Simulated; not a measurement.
# O8B4Ni2, r2SCAN: a self-consistent calculation at fixed positions

Program: an electronic-structure code (development build), plane waves with its own PAW datasets. The cell is strained, with displaced atoms. It was generated, and needn't be a real material.

## Input

Lengths are in Å, energies in eV and positions fractional. Keys for the starting density, mixing and convergence are left out.

```yaml
crystal:
  lattice:
    - [4.543237, 2.697784, 0.013628]
    - [4.548948, -2.707344, 0.028981]
    - [1.348026, 0.01025, -4.121483]
  atoms:
    - { symbol: O, position: [0.504389, 0.791642, 0.015881] }
    - { symbol: O, position: [0.208486, 0.506685, 0.47869] }
    - { symbol: O, position: [0.506233, 0.203744, 0.984378] }
    - { symbol: O, position: [0.785705, 0.500525, 0.518893] }
    - { symbol: B, position: [0.919763, 0.707151, 0.369773] }
    - { symbol: B, position: [0.29754, 0.068811, 0.137845] }
    - { symbol: B, position: [0.073827, 0.297707, 0.62284] }
    - { symbol: B, position: [0.708329, 0.920911, 0.871476] }
    - { symbol: Ni, position: [0.338717, 0.659585, 0.745769] }
    - { symbol: Ni, position: [0.655724, 0.3436, 0.253552] }
    - { symbol: O, position: [0.956844, 0.77033, 0.023994] }
    - { symbol: O, position: [0.229555, 0.041559, 0.482273] }
    - { symbol: O, position: [0.051298, 0.231282, 0.965358] }
    - { symbol: O, position: [0.767914, 0.963998, 0.530372] }
kpoints:
  mp_grid: { grid: [4, 4, 4], shift: [0.5, 0.0, 0.0] }
magnetization:
  spin_polarized: false
scf:
  occupations: { method: fermi_dirac }
  lower_state_search: "off"
hamiltonian:
  pseudopotentials: { kind: paw }
  xc: r2scan
total_charge: -1
basis:
  ecutwfc: 500
```

## Result

- Free energy: -16859.1010 eV per cell, -1204.2215 eV per atom (its zero depends on the PAW datasets)
- Energy extrapolated to zero smearing: -16858.9429 eV per cell
- Valence electrons: 97
- k-points at the start of the run: 32
- Spin: not polarised

Electrons near each atom are the smooth valence density's integral over a sphere (radii in Å: O 0.95, B 1.15, Ni 1.38). The spheres may overlap, only waves up to 11 Å⁻¹ are summed, and the values aren't ionic charges.

| Atom | Electrons |
|---|---|
| O 1 | 6.07 |
| O 2 | 6.04 |
| O 3 | 6.04 |
| O 4 | 6.04 |
| B 5 | 5.19 |
| B 6 | 5.25 |
| B 7 | 5.40 |
| B 8 | 5.62 |
| Ni 9 | 18.15 |
| Ni 10 | 18.10 |
| O 11 | 6.13 |
| O 12 | 6.14 |
| O 13 | 6.10 |
| O 14 | 6.11 |

Long-wave Fourier components of the smooth valence density, as its integral over the cell times exp(-iG·r), in electrons:

| h k l | d, Å | Re | Im |
|---|---|---|---|
| 0 1 0 | 4.592 | -10.9 | 0.37 |
| 1 0 0 | 4.577 | -11.4 | -0.06 |
| 1 1 0 | 4.327 | 17.7 | 0.34 |
| 0 0 1 | 4.128 | -0.83 | 0.55 |
| 1 1 1 | 3.586 | -1.18 | 0.20 |
| 1 0 1 | 3.356 | 15.1 | 0.96 |
| 0 1 1 | 3.343 | -14.0 | 0.75 |
| 0 1 -1 | 2.854 | 25.2 | -0.53 |
| 1 0 -1 | 2.839 | -24.5 | -0.47 |
| 1 -1 0 | 2.703 | -7.84 | -0.23 |
| 1 1 -1 | 2.614 | -1.68 | 0.27 |
| 1 2 0 | 2.549 | -18.7 | 0.27 |
| 2 1 0 | 2.541 | -18.5 | -0.18 |
| 2 1 1 | 2.488 | 24.9 | 0.05 |

This state isn't known to be the ground state.
